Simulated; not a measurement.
# Co2B2Nd, PBE +U: a self-consistent calculation at fixed positions

Program: an electronic-structure code (development build), plane waves with its own PAW datasets. The cell matches entry 1511000 of the Crystallography Open Database, at 0.980 times its volume per atom.

## Input

Lengths are in Å, energies in eV and positions fractional. Keys for the starting density, mixing and convergence are left out.

```yaml
crystal:
  lattice:
    - [-1.78112165, 1.78112165, 4.84121382]
    - [1.78112165, -1.78112165, 4.84121382]
    - [1.78112165, 1.78112165, -4.84121382]
  atoms:
    - { symbol: Co, position: [0.75, 0.25, 0.5], spin: 3.0 }
    - { symbol: Co, position: [0.25, 0.75, 0.5], spin: 3.0 }
    - { symbol: B, position: [0.375, 0.375, 0.0] }
    - { symbol: B, position: [0.625, 0.625, 0.0] }
    - { symbol: Nd, position: [0.0, 0.0, 0.0], spin: 3.0 }
kpoints:
  mp_grid: { grid: [5, 5, 7], shift: [0.0, 0.0, 0.0] }
magnetization:
  spin_polarized: true
scf:
  occupations: { method: fermi_dirac, width: 0.0366 }
  lower_state_search: full
hamiltonian:
  pseudopotentials: { kind: paw }
  xc: pbe
  hubbard:
    projectors: all-electron-ortho-atomic
    sites:
      - { species: Co, l: d, u_eff: 6.76 }
      - { species: Nd, l: f, u_eff: 3.77 }
basis:
  ecutwfc: 420
```

## Result

- Free energy: -17887.3112 eV per cell, -3577.4622 eV per atom (its zero depends on the PAW datasets)
- Energy extrapolated to zero smearing: -17887.3053 eV per cell
- Valence electrons: 54
- k-points at the start of the run: 88 (the crystal's symmetry wasn't imposed)
- Spin: collinear
- Total spin moment of the cell: about 3.2 μB

Electrons near each atom are the smooth valence density's integral over a sphere (radii in Å: Co 1.39, B 1.15, Nd 1.40). The spheres may overlap, only waves up to 11 Å⁻¹ are summed, and the values aren't ionic charges. The spin moments are the program's own, from other spheres that don't overlap.

| Atom | Electrons | Spin moment, μB |
|---|---|---|
| Co 1 | 17.11 | -1.76 |
| Co 2 | 17.11 | 1.77 |
| B 3 | 2.79 | 0.00 |
| B 4 | 2.79 | 0.00 |
| Nd 5 | 11.66 | 2.99 |

Long-wave Fourier components of the smooth valence density, as its integral over the cell times exp(-iG·r), in electrons:

| h k l | d, Å | Re | Im |
|---|---|---|---|
| 1 1 -1 | 4.841 | -19.8 | 0.00 |
| 0 1 0 | 3.343 | 5.15 | 0.00 |
| 0 1 -1 | 3.343 | 5.15 | 0.00 |
| 1 0 0 | 3.343 | 5.15 | 0.00 |
| 1 0 -1 | 3.343 | 5.15 | 0.00 |
| 0 0 1 | 2.519 | -15.8 | 0.00 |
| 1 -1 0 | 2.519 | -15.8 | 0.00 |
| 2 2 -2 | 2.421 | 25.0 | 0.00 |
| 1 2 -2 | 2.392 | 5.80 | 0.00 |
| 1 2 -1 | 2.392 | 5.79 | 0.00 |
| 2 1 -2 | 2.392 | 5.80 | 0.00 |
| 2 1 -1 | 2.392 | 5.79 | 0.00 |
| 0 2 -1 | 2.235 | 24.9 | 0.00 |
| 1 1 0 | 2.235 | 24.9 | 0.00 |

This state isn't known to be the ground state. An open f shell has many self-consistent states, and a run often ends in a higher one.
